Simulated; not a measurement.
# Pb4O4H4I4, PBE: a self-consistent calculation at fixed positions

Program: an electronic-structure code (development build), plane waves with its own PAW datasets. The cell is disordered. It was generated, and needn't be a real material.

## Input

Lengths are in Å, energies in eV and positions fractional. Keys for the starting density, mixing and convergence are left out.

```yaml
crystal:
  lattice:
    - [6.712703, -0.560645, -0.532273]
    - [0.830984, 6.79407, -0.195489]
    - [0.182957, 0.126621, 7.516932]
  atoms:
    - { symbol: Pb, position: [0.563332, 0.309826, 0.911033] }
    - { symbol: Pb, position: [0.954871, 0.019303, 0.856783] }
    - { symbol: Pb, position: [0.707461, 0.628319, 0.608807] }
    - { symbol: Pb, position: [0.652185, 0.774721, 0.112747] }
    - { symbol: O, position: [0.500369, 0.922381, 0.790114] }
    - { symbol: O, position: [0.326798, 0.01149, 0.01966] }
    - { symbol: O, position: [0.270076, 0.294599, 0.264653] }
    - { symbol: O, position: [0.359601, 0.429086, 0.528772] }
    - { symbol: H, position: [0.020094, 0.714355, 0.07127] }
    - { symbol: H, position: [0.832714, 0.872667, 0.396279] }
    - { symbol: H, position: [0.439892, 0.651068, 0.364183] }
    - { symbol: H, position: [0.537323, 0.332603, 0.240681] }
    - { symbol: I, position: [0.110175, 0.476429, 0.836929] }
    - { symbol: I, position: [0.164476, 0.797071, 0.523106] }
    - { symbol: I, position: [0.538783, 0.070762, 0.462299] }
    - { symbol: I, position: [0.887712, 0.376967, 0.266377] }
kpoints:
  mp_grid: { grid: [3, 3, 3], shift: [0.0, 0.5, 0.0] }
magnetization:
  spin_polarized: false
scf:
  occupations: { method: cold, width: 0.0756 }
  lower_state_search: "off"
hamiltonian:
  pseudopotentials: { kind: paw }
  xc: pbe
basis:
  ecutwfc: 420
```

## Result

- Free energy: -79991.5720 eV per cell, -4999.4732 eV per atom (its zero depends on the PAW datasets)
- Energy extrapolated to zero smearing: -79991.5716 eV per cell
- Valence electrons: 152
- k-points at the start of the run: 14
- Spin: not polarised

Electrons near each atom are the smooth valence density's integral over a sphere (radii in Å: Pb 1.40, O 0.95, H 0.66, I 1.40). The spheres may overlap, only waves up to 11 Å⁻¹ are summed, and the values aren't ionic charges.

| Atom | Electrons |
|---|---|
| Pb 1 | 11.79 |
| Pb 2 | 11.80 |
| Pb 3 | 11.83 |
| Pb 4 | 11.82 |
| O 5 | 5.32 |
| O 6 | 5.28 |
| O 7 | 5.23 |
| O 8 | 5.27 |
| H 9 | 0.50 |
| H 10 | 0.51 |
| H 11 | 0.49 |
| H 12 | 0.46 |
| I 13 | 15.02 |
| I 14 | 14.96 |
| I 15 | 14.87 |
| I 16 | 14.97 |

Long-wave Fourier components of the smooth valence density, as its integral over the cell times exp(-iG·r), in electrons:

| h k l | d, Å | Re | Im |
|---|---|---|---|
| 0 0 1 | 7.508 | -5.35 | 9.90 |
| 0 1 0 | 6.842 | -3.16 | -1.01 |
| 1 0 0 | 6.741 | -6.45 | 5.41 |
| 1 0 -1 | 5.161 | -2.22 | 2.65 |
| 0 1 -1 | 5.074 | 9.02 | -13.2 |
| 0 1 1 | 5.040 | -10.1 | -10.3 |
| 1 1 0 | 4.901 | -17.7 | 2.85 |
| 1 0 1 | 4.883 | 14.9 | 9.84 |
| 1 -1 0 | 4.708 | -14.3 | -5.59 |
| 1 1 -1 | 4.192 | 11.0 | -15.2 |
| 1 -1 -1 | 4.052 | 11.8 | 6.04 |
| 1 1 1 | 4.022 | -19.1 | 3.50 |
| 1 -1 1 | 3.929 | 11.5 | 16.4 |
| 0 0 2 | 3.754 | 9.97 | 15.2 |

This state isn't known to be the ground state.
